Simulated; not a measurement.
# H4O4Pb4Br4, r2SCAN: a self-consistent calculation at fixed positions

Program: an electronic-structure code (development build), plane waves with its own PAW datasets. The cell is strained, with displaced atoms. It was generated, and needn't be a real material.

## Input

Lengths are in Å, energies in eV and positions fractional. Keys for the starting density, mixing and convergence are left out.

```yaml
crystal:
  lattice:
    - [7.614416, 0.025204, -0.044429]
    - [0.013941, 4.159395, 0.045496]
    - [-0.060242, 0.111525, 10.371509]
  atoms:
    - { symbol: H, position: [0.289373, 0.260656, 0.399389] }
    - { symbol: H, position: [0.200316, 0.734381, 0.884532] }
    - { symbol: H, position: [0.800057, 0.250801, 0.114646] }
    - { symbol: H, position: [0.699206, 0.749317, 0.618884] }
    - { symbol: O, position: [0.378029, 0.256567, 0.459291] }
    - { symbol: O, position: [0.114704, 0.753391, 0.961034] }
    - { symbol: O, position: [0.857635, 0.260993, 0.034558] }
    - { symbol: O, position: [0.623307, 0.738961, 0.528243] }
    - { symbol: Pb, position: [0.198096, 0.273602, 0.083982] }
    - { symbol: Pb, position: [0.30374, 0.755078, 0.591992] }
    - { symbol: Pb, position: [0.700138, 0.232403, 0.420012] }
    - { symbol: Pb, position: [0.794243, 0.76077, 0.912038] }
    - { symbol: Br, position: [0.052884, 0.769864, 0.322681] }
    - { symbol: Br, position: [0.438337, 0.238101, 0.817514] }
    - { symbol: Br, position: [0.551817, 0.718019, 0.175812] }
    - { symbol: Br, position: [0.961756, 0.25596, 0.686893] }
kpoints:
  mp_grid: { grid: [3, 4, 2], shift: [0.0, 0.5, 0.0] }
magnetization:
  spin_polarized: false
scf:
  occupations: { method: fermi_dirac }
  lower_state_search: "off"
hamiltonian:
  pseudopotentials: { kind: paw }
  xc: r2scan
basis:
  ecutwfc: 500
```

## Result

- Free energy: -61200.4103 eV per cell, -3825.0256 eV per atom (its zero depends on the PAW datasets)
- Energy extrapolated to zero smearing: -61200.4103 eV per cell
- Valence electrons: 112
- k-points at the start of the run: 12
- Spin: not polarised

Electrons near each atom are the smooth valence density's integral over a sphere (radii in Å: H 0.66, O 0.95, Pb 1.40, Br 1.40). The spheres may overlap, only waves up to 11 Å⁻¹ are summed, and the values aren't ionic charges.

| Atom | Electrons |
|---|---|
| H 1 | 1.21 |
| H 2 | 0.89 |
| H 3 | 1.12 |
| H 4 | 0.77 |
| O 5 | 5.86 |
| O 6 | 5.75 |
| O 7 | 5.83 |
| O 8 | 5.71 |
| Pb 9 | 11.72 |
| Pb 10 | 11.73 |
| Pb 11 | 11.75 |
| Pb 12 | 11.74 |
| Br 13 | 6.06 |
| Br 14 | 6.07 |
| Br 15 | 6.06 |
| Br 16 | 6.06 |

Long-wave Fourier components of the smooth valence density, as its integral over the cell times exp(-iG·r), in electrons:

| h k l | d, Å | Re | Im |
|---|---|---|---|
| 0 0 1 | 10.369 | 0.17 | 1.16 |
| 1 0 0 | 7.614 | -0.56 | 0.08 |
| 1 0 -1 | 6.172 | 18.5 | 0.16 |
| 1 0 1 | 6.103 | 20.1 | 0.74 |
| 0 0 2 | 5.185 | 27.1 | 0.69 |
| 1 0 -2 | 4.309 | 18.6 | 1.51 |
| 1 0 2 | 4.262 | -20.3 | 2.78 |
| 0 1 0 | 4.159 | -0.51 | -0.01 |
| 0 1 1 | 3.889 | -11.7 | 1.31 |
| 0 1 -1 | 3.831 | 8.06 | -1.04 |
| 2 0 0 | 3.807 | -18.5 | -0.68 |
| 1 1 0 | 3.660 | 0.08 | 1.41 |
| 1 -1 0 | 3.639 | 0.74 | 1.61 |
| 2 0 -1 | 3.587 | 12.2 | -0.18 |

This state isn't known to be the ground state.
